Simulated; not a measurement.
# LiCs2F6Ga, LDA: a self-consistent calculation at fixed positions

Program: an electronic-structure code (development build), plane waves with its own PAW datasets. The cell is a slab in vacuum. It was generated, and needn't be a real material.

## Input

Lengths are in Å, energies in eV and positions fractional. Keys for the starting density, mixing and convergence are left out.

```yaml
crystal:
  lattice:
    - [10.700712, 0.0, 0.0]
    - [0.014932, 5.037788, 0.0]
    - [0.0, 0.0, 19.19519539]
  atoms:
    - { symbol: Li, position: [0.086332, 0.522674, 0.46643629] }
    - { symbol: Cs, position: [0.428042, 0.267224, 0.45174596] }
    - { symbol: Cs, position: [0.763027, 0.744529, 0.46315826] }
    - { symbol: F, position: [0.242694, 0.782464, 0.44281915] }
    - { symbol: F, position: [0.520462, 0.742084, 0.55493481] }
    - { symbol: F, position: [0.054877, 0.787564, 0.52361026] }
    - { symbol: F, position: [0.175986, 0.266889, 0.52929117] }
    - { symbol: F, position: [0.95753, 0.199777, 0.46391332] }
    - { symbol: F, position: [0.666805, 0.205405, 0.55718086] }
    - { symbol: Ga, position: [0.111987, 0.987193, 0.46191131] }
kpoints:
  mp_grid: { grid: [2, 4, 1], shift: [0.0, 0.5, 0.0] }
magnetization:
  spin_polarized: false
scf:
  occupations: { method: fermi_dirac }
  lower_state_search: "off"
hamiltonian:
  pseudopotentials: { kind: paw }
  xc: lda
efield:
  axis: 3
  dipole_correction: true
  amplitude: -0.112
basis:
  ecutwfc: 420
```

## Result

- Free energy: -19682.6015 eV per cell, -1968.2601 eV per atom (its zero depends on the PAW datasets)
- Energy extrapolated to zero smearing: -19682.4703 eV per cell
- Valence electrons: 76
- k-points at the start of the run: 4
- Spin: not polarised

Electrons near each atom are the smooth valence density's integral over a sphere (radii in Å: Li 1.40, Cs 1.40, F 0.96, Ga 1.40). The spheres may overlap, only waves up to 11 Å⁻¹ are summed, and the values aren't ionic charges.

| Atom | Electrons |
|---|---|
| Li 1 | 3.59 |
| Cs 2 | 6.65 |
| Cs 3 | 6.64 |
| F 4 | 6.70 |
| F 5 | 6.48 |
| F 6 | 6.79 |
| F 7 | 6.62 |
| F 8 | 6.63 |
| F 9 | 6.48 |
| Ga 10 | 13.50 |

Long-wave Fourier components of the smooth valence density, as its integral over the cell times exp(-iG·r), in electrons:

| h k l | d, Å | Re | Im |
|---|---|---|---|
| 0 0 1 | 19.195 | -72.3 | -4.65 |
| 1 0 0 | 10.701 | 11.4 | -11.6 |
| 0 0 2 | 9.598 | 61.9 | 8.34 |
| 1 0 1 | 9.347 | -16.1 | 6.76 |
| 1 0 -1 | 9.347 | -7.25 | 15.8 |
| 1 0 2 | 7.145 | 20.5 | -1.83 |
| 1 0 -2 | 7.145 | 4.40 | -18.9 |
| 0 0 3 | 6.398 | -46.9 | -10.5 |
| 1 0 3 | 5.492 | -23.4 | -2.56 |
| 1 0 -3 | 5.492 | -3.10 | 20.4 |
| 2 0 0 | 5.350 | 4.00 | -21.4 |
| 2 0 1 | 5.154 | -0.65 | 22.4 |
| 2 0 -1 | 5.154 | -7.44 | 19.0 |
| 0 1 0 | 5.038 | 13.5 | 1.39 |

This state isn't known to be the ground state.
